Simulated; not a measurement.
# Pb4O2F2Cl2, PBE: a self-consistent calculation at fixed positions

Program: an electronic-structure code (development build), plane waves with its own PAW datasets. The cell matches entry 9012904 of the Crystallography Open Database, at 1.047 times its volume per atom.

## Input

Lengths are in Å, energies in eV and positions fractional. Keys for the starting density, mixing and convergence are left out.

```yaml
crystal:
  lattice:
    - [-5.817461, 0.0, 0.0]
    - [0.0, -5.817461, 0.0]
    - [0.0, 2.90873, 6.376736]
  atoms:
    - { symbol: Pb, position: [0.7771, 0.89635, 0.2927] }
    - { symbol: Pb, position: [0.2229, 0.39635, 0.2927] }
    - { symbol: Pb, position: [0.7771, 0.60365, 0.7073] }
    - { symbol: Pb, position: [0.2229, 0.10365, 0.7073] }
    - { symbol: O, position: [0.0, 0.25, 0.5] }
    - { symbol: O, position: [0.0, 0.75, 0.5] }
    - { symbol: F, position: [0.5, 0.25, 0.5] }
    - { symbol: F, position: [0.5, 0.75, 0.5] }
    - { symbol: Cl, position: [0.7742, 0.25, 1.0] }
    - { symbol: Cl, position: [0.2258, 0.75, 1.0] }
kpoints:
  mp_grid: { grid: [3, 4, 3], shift: [0.5, 0.0, 0.0] }
magnetization:
  spin_polarized: false
scf:
  occupations: { method: fermi_dirac }
  lower_state_search: "off"
hamiltonian:
  pseudopotentials: { kind: paw }
  xc: pbe
basis:
  ecutwfc: 420
```

## Result

- Free energy: -52541.4309 eV per cell, -5254.1431 eV per atom (its zero depends on the PAW datasets)
- Energy extrapolated to zero smearing: -52541.4309 eV per cell
- Valence electrons: 96
- k-points at the start of the run: 14
- Spin: not polarised

Electrons near each atom are the smooth valence density's integral over a sphere (radii in Å: Pb 1.40, O 0.95, F 0.96, Cl 1.28). The spheres may overlap, only waves up to 11 Å⁻¹ are summed, and the values aren't ionic charges.

| Atom | Electrons |
|---|---|
| Pb 1 | 11.82 |
| Pb 2 | 11.82 |
| Pb 3 | 11.82 |
| Pb 4 | 11.82 |
| O 5 | 5.61 |
| O 6 | 5.61 |
| F 7 | 6.67 |
| F 8 | 6.67 |
| Cl 9 | 6.17 |
| Cl 10 | 6.17 |

Long-wave Fourier components of the smooth valence density, as its integral over the cell times exp(-iG·r), in electrons:

| h k l | d, Å | Re | Im |
|---|---|---|---|
| 0 0 1 | 6.377 | -25.0 | 0.00 |
| 1 0 0 | 5.817 | 7.54 | 0.00 |
| 1 0 1 | 4.298 | 1.64 | 0.00 |
| 1 0 -1 | 4.298 | 1.64 | 0.00 |
| 1 1 0 | 3.915 | -12.9 | 0.00 |
| 1 1 -1 | 3.915 | -12.9 | 0.00 |
| 1 -1 0 | 3.915 | 12.9 | 0.00 |
| 1 -1 1 | 3.915 | 12.9 | 0.00 |
| 0 0 2 | 3.188 | 1.15 | 0.00 |
| 1 1 1 | 2.956 | 33.6 | 0.00 |
| 1 1 -2 | 2.956 | 33.6 | 0.00 |
| 1 -1 2 | 2.956 | -33.6 | 0.00 |
| 1 -1 -1 | 2.956 | -33.6 | 0.00 |
| 2 0 0 | 2.909 | -14.1 | 0.00 |

This state isn't known to be the ground state.
